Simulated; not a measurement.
# Gd4Au2C4O2, PBE: a self-consistent calculation at fixed positions

Program: an electronic-structure code (development build), plane waves with its own PAW datasets. The cell is a known structure type with other elements put in, then strained and with its atoms displaced. It was generated, and needn't be a real material.

## Input

Lengths are in Å, energies in eV and positions fractional. Keys for the starting density, mixing and convergence are left out.

```yaml
crystal:
  lattice:
    - [-0.011354, 3.804297, 0.001946]
    - [6.874969, -1.922408, 0.022586]
    - [-0.940884, 1.901387, -6.795038]
  atoms:
    - { symbol: Gd, position: [0.132605, 0.956365, 0.686256] }
    - { symbol: Gd, position: [0.871684, 0.045654, 0.31131] }
    - { symbol: Gd, position: [0.185496, 0.620988, 0.26581] }
    - { symbol: Gd, position: [0.81692, 0.386678, 0.738621] }
    - { symbol: Au, position: [0.410087, 0.701697, 0.87158] }
    - { symbol: Au, position: [0.590633, 0.300534, 0.128044] }
    - { symbol: C, position: [0.150864, 0.266419, 0.969057] }
    - { symbol: C, position: [0.849248, 0.734023, 0.02678] }
    - { symbol: C, position: [0.553488, 0.648131, 0.554571] }
    - { symbol: C, position: [0.455801, 0.354504, 0.448739] }
    - { symbol: O, position: [0.275546, 0.932442, 0.373332] }
    - { symbol: O, position: [0.720652, 0.072845, 0.634174] }
kpoints:
  mp_grid: { grid: [5, 3, 3], shift: [0.5, 0.0, 0.0] }
magnetization:
  spin_polarized: false
scf:
  occupations: { method: fermi_dirac }
  lower_state_search: "off"
hamiltonian:
  pseudopotentials: { kind: paw }
  xc: pbe
basis:
  ecutwfc: 420
```

## Result

- Free energy: -65738.6355 eV per cell, -5478.2196 eV per atom (its zero depends on the PAW datasets)
- Energy extrapolated to zero smearing: -65737.2405 eV per cell
- Valence electrons: 138
- k-points at the start of the run: 23
- Spin: not polarised

Electrons near each atom are the smooth valence density's integral over a sphere (radii in Å: Gd 1.40, Au 1.40, C 1.06, O 0.95). The spheres may overlap, only waves up to 11 Å⁻¹ are summed, and the values aren't ionic charges.

| Atom | Electrons |
|---|---|
| Gd 1 | 16.23 |
| Gd 2 | 16.18 |
| Gd 3 | 15.99 |
| Gd 4 | 16.00 |
| Au 5 | 18.19 |
| Au 6 | 18.16 |
| C 7 | 3.53 |
| C 8 | 3.54 |
| C 9 | 3.44 |
| C 10 | 3.42 |
| O 11 | 5.84 |
| O 12 | 5.82 |

Long-wave Fourier components of the smooth valence density, as its integral over the cell times exp(-iG·r), in electrons:

| h k l | d, Å | Re | Im |
|---|---|---|---|
| 0 1 0 | 6.802 | 1.69 | 0.31 |
| 0 0 1 | 6.793 | 1.41 | 0.33 |
| 0 1 -1 | 5.182 | -12.3 | 0.06 |
| 0 1 1 | 4.502 | -24.9 | -0.53 |
| 1 -1 1 | 3.576 | 0.21 | 0.10 |
| 1 0 0 | 3.567 | -0.08 | -0.10 |
| 1 -1 0 | 3.510 | -14.7 | -0.72 |
| 1 0 1 | 3.498 | -15.4 | 0.38 |
| 0 2 0 | 3.401 | 0.45 | -0.23 |
| 0 0 2 | 3.396 | -31.9 | 0.45 |
| 0 2 -1 | 3.227 | -12.8 | -0.30 |
| 0 1 -2 | 3.224 | 19.4 | 0.39 |
| 1 -2 1 | 2.912 | 38.1 | 0.40 |
| 1 -1 2 | 2.904 | -10.2 | -0.78 |

This state isn't known to be the ground state.
